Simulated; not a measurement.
# Rh3In3Tm3, r2SCAN: a self-consistent calculation at fixed positions

Program: an electronic-structure code (development build), plane waves with its own PAW datasets. The cell is strained, with displaced atoms. It was generated, and needn't be a real material.

## Input

Lengths are in Å, energies in eV and positions fractional. Keys for the starting density, mixing and convergence are left out.

```yaml
crystal:
  lattice:
    - [3.772761, 6.777959, 0.000121]
    - [-3.735638, 6.756526, 0.195773]
    - [-0.099629, 0.057592, 3.752599]
  atoms:
    - { symbol: Rh, position: [0.0212, 0.985612, 0.529046] }
    - { symbol: In, position: [0.765735, 0.289852, 0.037279] }
    - { symbol: In, position: [0.229413, 0.07987, 0.027676] }
    - { symbol: In, position: [0.007205, 0.760275, 0.989494] }
    - { symbol: Tm, position: [0.3578, 0.634738, 0.577168] }
    - { symbol: Tm, position: [0.581304, 0.011269, 0.431767] }
    - { symbol: Tm, position: [0.025901, 0.385684, 0.540102] }
    - { symbol: Rh, position: [0.345428, 0.342912, 0.962808] }
    - { symbol: Rh, position: [0.675696, 0.674161, 0.924192] }
kpoints:
  mp_grid: { grid: [3, 3, 5], shift: [0.0, 0.5, 0.5] }
magnetization:
  spin_polarized: false
scf:
  occupations: { method: fermi_dirac }
  lower_state_search: standard
hamiltonian:
  pseudopotentials: { kind: paw }
  xc: r2scan
basis:
  ecutwfc: 500
```

## Result

- Free energy: -74850.8616 eV per cell, -8316.7624 eV per atom (its zero depends on the PAW datasets)
- Energy extrapolated to zero smearing: -74850.3674 eV per cell
- Valence electrons: 159
- k-points at the start of the run: 23
- Spin: not polarised

Electrons near each atom are the smooth valence density's integral over a sphere (radii in Å: Rh 1.40, In 1.40, Tm 1.40). The spheres may overlap, only waves up to 11 Å⁻¹ are summed, and the values aren't ionic charges.

| Atom | Electrons |
|---|---|
| Rh 1 | 16.51 |
| In 2 | 11.56 |
| In 3 | 11.77 |
| In 4 | 11.71 |
| Tm 5 | 21.02 |
| Tm 6 | 20.91 |
| Tm 7 | 21.03 |
| Rh 8 | 16.38 |
| Rh 9 | 16.20 |

Long-wave Fourier components of the smooth valence density, as its integral over the cell times exp(-iG·r), in electrons:

| h k l | d, Å | Re | Im |
|---|---|---|---|
| 1 1 0 | 6.765 | -6.03 | -0.64 |
| 1 0 0 | 6.579 | 2.95 | -10.9 |
| 0 1 0 | 6.541 | -1.06 | -2.51 |
| 2 1 0 | 3.877 | 15.6 | -24.7 |
| 1 2 0 | 3.853 | -4.50 | 25.1 |
| 1 -1 0 | 3.750 | 4.06 | 17.8 |
| 0 0 1 | 3.748 | -11.1 | 13.3 |
| 2 2 0 | 3.382 | 22.6 | 5.35 |
| 0 1 1 | 3.340 | -19.5 | -22.0 |
| 1 1 1 | 3.321 | 0.22 | 6.76 |
| 1 0 -1 | 3.301 | -14.2 | 4.03 |
| 2 0 0 | 3.289 | 13.1 | -6.11 |
| 0 2 0 | 3.271 | 5.80 | -0.93 |
| 1 1 -1 | 3.237 | -9.64 | -6.71 |

This state isn't known to be the ground state.
